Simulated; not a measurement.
# Li4Be2Si2O8, r2SCAN: a self-consistent calculation at fixed positions

Program: an electronic-structure code (development build), plane waves with its own PAW datasets. The cell matches entry 9013066 of the Crystallography Open Database, at 1.009 times its volume per atom.

## Input

Lengths are in Å, energies in eV and positions fractional. Keys for the starting density, mixing and convergence are left out.

```yaml
crystal:
  lattice:
    - [4.694237, 0.0, 0.0]
    - [0.0, 4.965058, 0.0]
    - [-0.035417, 0.0, 6.148548]
  atoms:
    - { symbol: Li, position: [0.0, 0.162, 0.56] }
    - { symbol: Li, position: [0.5, 0.838, 0.06] }
    - { symbol: Li, position: [0.5, 0.325, 0.735] }
    - { symbol: Li, position: [0.0, 0.675, 0.235] }
    - { symbol: Be, position: [0.52, 0.33, 0.245] }
    - { symbol: Be, position: [0.02, 0.67, 0.745] }
    - { symbol: Si, position: [0.0, 0.17, 0.0] }
    - { symbol: Si, position: [0.5, 0.83, 0.5] }
    - { symbol: O, position: [0.355, 0.16, 0.05] }
    - { symbol: O, position: [0.855, 0.84, 0.55] }
    - { symbol: O, position: [0.42, 0.15, 0.455] }
    - { symbol: O, position: [0.92, 0.85, 0.955] }
    - { symbol: O, position: [0.42, 0.65, 0.235] }
    - { symbol: O, position: [0.92, 0.35, 0.735] }
    - { symbol: O, position: [0.845, 0.345, 0.205] }
    - { symbol: O, position: [0.345, 0.655, 0.705] }
kpoints:
  mp_grid: { grid: [4, 4, 3], shift: [0.5, 0.0, 0.5] }
magnetization:
  spin_polarized: false
scf:
  occupations: { method: fermi_dirac }
  lower_state_search: "off"
hamiltonian:
  pseudopotentials: { kind: paw }
  xc: r2scan
basis:
  ecutwfc: 500
```

## Result

- Free energy: -6853.6890 eV per cell, -428.3556 eV per atom (its zero depends on the PAW datasets)
- Energy extrapolated to zero smearing: -6853.6890 eV per cell
- Valence electrons: 72
- k-points at the start of the run: 18
- Spin: not polarised

Electrons near each atom are the smooth valence density's integral over a sphere (radii in Å: Li 1.40, Be 1.31, Si 1.40, O 0.95). The spheres may overlap, only waves up to 11 Å⁻¹ are summed, and the values aren't ionic charges.

| Atom | Electrons |
|---|---|
| Li 1 | 5.61 |
| Li 2 | 5.61 |
| Li 3 | 3.80 |
| Li 4 | 3.80 |
| Be 5 | 4.66 |
| Be 6 | 4.66 |
| Si 7 | 5.81 |
| Si 8 | 5.81 |
| O 9 | 5.91 |
| O 10 | 5.91 |
| O 11 | 5.91 |
| O 12 | 5.91 |
| O 13 | 5.88 |
| O 14 | 5.88 |
| O 15 | 5.91 |
| O 16 | 5.91 |

Long-wave Fourier components of the smooth valence density, as its integral over the cell times exp(-iG·r), in electrons:

| h k l | d, Å | Re | Im |
|---|---|---|---|
| 0 1 0 | 4.965 | 1.07 | 0.00 |
| 0 1 1 | 3.863 | -1.22 | -0.86 |
| 0 1 -1 | 3.863 | 1.22 | -0.86 |
| 1 0 -1 | 3.741 | 3.26 | -7.88 |
| 1 0 1 | 3.721 | 2.16 | 5.69 |
| 1 1 0 | 3.411 | 0.30 | -0.39 |
| 1 -1 0 | 3.411 | -0.30 | 0.39 |
| 0 0 2 | 3.074 | -1.73 | -10.7 |
| 1 1 -1 | 2.988 | 3.69 | -4.58 |
| 1 -1 -1 | 2.988 | 3.69 | -4.58 |
| 1 1 1 | 2.978 | -3.36 | 0.07 |
| 1 -1 1 | 2.978 | -3.36 | 0.07 |
| 0 1 2 | 2.614 | 20.3 | 2.54 |
| 0 1 -2 | 2.614 | 20.3 | -2.54 |

This state isn't known to be the ground state.
